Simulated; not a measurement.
# Ba2Si2Zn2, a composed functional: a self-consistent calculation at fixed positions

Program: an electronic-structure code (development build), plane waves with its own PAW datasets. The cell matches entry 1527803 of the Crystallography Open Database, at 0.977 times its volume per atom.

## Input

Lengths are in Å, energies in eV and positions fractional. Keys for the starting density, mixing and convergence are left out.

```yaml
crystal:
  lattice:
    - [2.17623, 3.769337, 0.0]
    - [-2.17623, 3.769337, 0.0]
    - [0.0, 0.0, 9.606761]
  atoms:
    - { symbol: Ba, position: [0.0, 0.0, 0.0] }
    - { symbol: Ba, position: [0.0, 0.0, 0.5] }
    - { symbol: Si, position: [0.3333, 0.3334, 0.25] }
    - { symbol: Si, position: [0.6666, 0.6667, 0.75] }
    - { symbol: Zn, position: [0.3333, 0.3334, 0.75] }
    - { symbol: Zn, position: [0.6666, 0.6667, 0.25] }
kpoints:
  mp_grid: { grid: [5, 5, 2], shift: [0.0, 0.0, 0.0] }
magnetization:
  spin_polarized: false
scf:
  occupations: { method: fermi_dirac, width: 0.0197 }
  lower_state_search: "off"
hamiltonian:
  pseudopotentials: { kind: paw }
  xc:
    exchange: { pbe: { weight: 1.0, kappa: 1.07, mu: 0.1321 } }
    correlation: lda
basis:
  ecutwfc: 420
```

## Result

- Free energy: -19755.0457 eV per cell, -3292.5076 eV per atom (its zero depends on the PAW datasets)
- Energy extrapolated to zero smearing: -19755.0431 eV per cell
- Valence electrons: 52
- k-points at the start of the run: 18
- Spin: not polarised

Electrons near each atom are the smooth valence density's integral over a sphere (radii in Å: Ba 1.40, Si 1.40, Zn 1.40). The spheres may overlap, only waves up to 11 Å⁻¹ are summed, and the values aren't ionic charges.

| Atom | Electrons |
|---|---|
| Ba 1 | 7.41 |
| Ba 2 | 7.41 |
| Si 3 | 3.33 |
| Si 4 | 3.33 |
| Zn 5 | 11.38 |
| Zn 6 | 11.38 |

Long-wave Fourier components of the smooth valence density, as its integral over the cell times exp(-iG·r), in electrons:

| h k l | d, Å | Re | Im |
|---|---|---|---|
| 0 0 2 | 4.803 | -13.3 | 0.00 |
| 0 1 0 | 3.769 | -1.62 | 0.00 |
| 1 0 0 | 3.769 | -1.62 | 0.00 |
| 1 1 0 | 3.769 | -1.62 | 0.00 |
| 0 1 1 | 3.509 | 12.9 | 0.00 |
| 0 1 -1 | 3.509 | -12.9 | 0.00 |
| 1 0 1 | 3.509 | 12.9 | 0.00 |
| 1 0 -1 | 3.509 | -12.9 | 0.00 |
| 1 1 1 | 3.509 | -12.9 | 0.00 |
| 1 1 -1 | 3.509 | 12.9 | 0.00 |
| 0 1 2 | 2.965 | 16.2 | 0.00 |
| 0 1 -2 | 2.965 | 16.2 | 0.00 |
| 1 0 2 | 2.965 | 16.2 | 0.00 |
| 1 0 -2 | 2.965 | 16.2 | 0.00 |

This state isn't known to be the ground state.
